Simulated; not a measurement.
# Zr2Cr4, PBE: a self-consistent calculation at fixed positions

Program: an electronic-structure code (development build), plane waves with its own PAW datasets. The cell is strained, with displaced atoms. It was generated, and needn't be a real material.

## Input

Lengths are in Å, energies in eV and positions fractional. Keys for the starting density, mixing and convergence are left out.

```yaml
crystal:
  lattice:
    - [-0.003624, 3.712993, 3.813888]
    - [3.576538, -0.007755, 3.81802]
    - [3.444223, 3.584809, 0.12456]
  atoms:
    - { symbol: Zr, position: [0.029545, 0.98216, 0.979339] }
    - { symbol: Zr, position: [0.29453, 0.225569, 0.223604] }
    - { symbol: Cr, position: [0.589534, 0.668545, 0.606893] }
    - { symbol: Cr, position: [0.114937, 0.632929, 0.628165] }
    - { symbol: Cr, position: [0.639681, 0.61827, 0.124518] }
    - { symbol: Cr, position: [0.584119, 0.155318, 0.660947] }
kpoints:
  mp_grid: { grid: [4, 4, 5], shift: [0.5, 0.5, 0.5] }
magnetization:
  spin_polarized: false
scf:
  occupations: { method: fermi_dirac }
  lower_state_search: "off"
hamiltonian:
  pseudopotentials: { kind: paw }
  xc: pbe
basis:
  ecutwfc: 420
```

## Result

- Free energy: -21877.8000 eV per cell, -3646.3000 eV per atom (its zero depends on the PAW datasets)
- Energy extrapolated to zero smearing: -21877.7022 eV per cell
- Valence electrons: 80
- k-points at the start of the run: 40
- Spin: not polarised

Electrons near each atom are the smooth valence density's integral over a sphere (radii in Å: Zr 1.40, Cr 1.40). The spheres may overlap, only waves up to 11 Å⁻¹ are summed, and the values aren't ionic charges.

| Atom | Electrons |
|---|---|
| Zr 1 | 10.11 |
| Zr 2 | 10.19 |
| Cr 3 | 13.64 |
| Cr 4 | 13.58 |
| Cr 5 | 13.63 |
| Cr 6 | 13.65 |

Long-wave Fourier components of the smooth valence density, as the integral over the cell of the density times exp(-iG·r), in electrons:

| h k l | d, Å | Re | Im |
|---|---|---|---|
| 0 1 0 | 4.257 | -5.68 | 9.35 |
| 1 0 0 | 4.245 | -12.3 | 3.52 |
| 1 1 1 | 4.235 | -10.3 | -5.01 |
| 0 0 1 | 4.050 | -5.21 | 9.70 |
| 1 1 0 | 3.750 | -1.93 | 0.40 |
| 1 0 1 | 3.649 | 4.36 | 0.96 |
| 0 1 1 | 3.509 | 1.50 | -1.27 |
| 2 1 1 | 2.660 | 10.2 | -5.14 |
| 1 2 1 | 2.610 | 10.4 | 5.92 |
| 1 -1 0 | 2.580 | 8.82 | -5.16 |
| 0 1 -1 | 2.573 | 9.05 | -4.15 |
| 1 0 -1 | 2.517 | 7.71 | 1.34 |
| 1 1 2 | 2.482 | 8.48 | -2.57 |
| 2 2 1 | 2.278 | 14.4 | -14.5 |

This state isn't known to be the ground state. Spin polarisation was switched off, and a magnetic state may lie much lower.
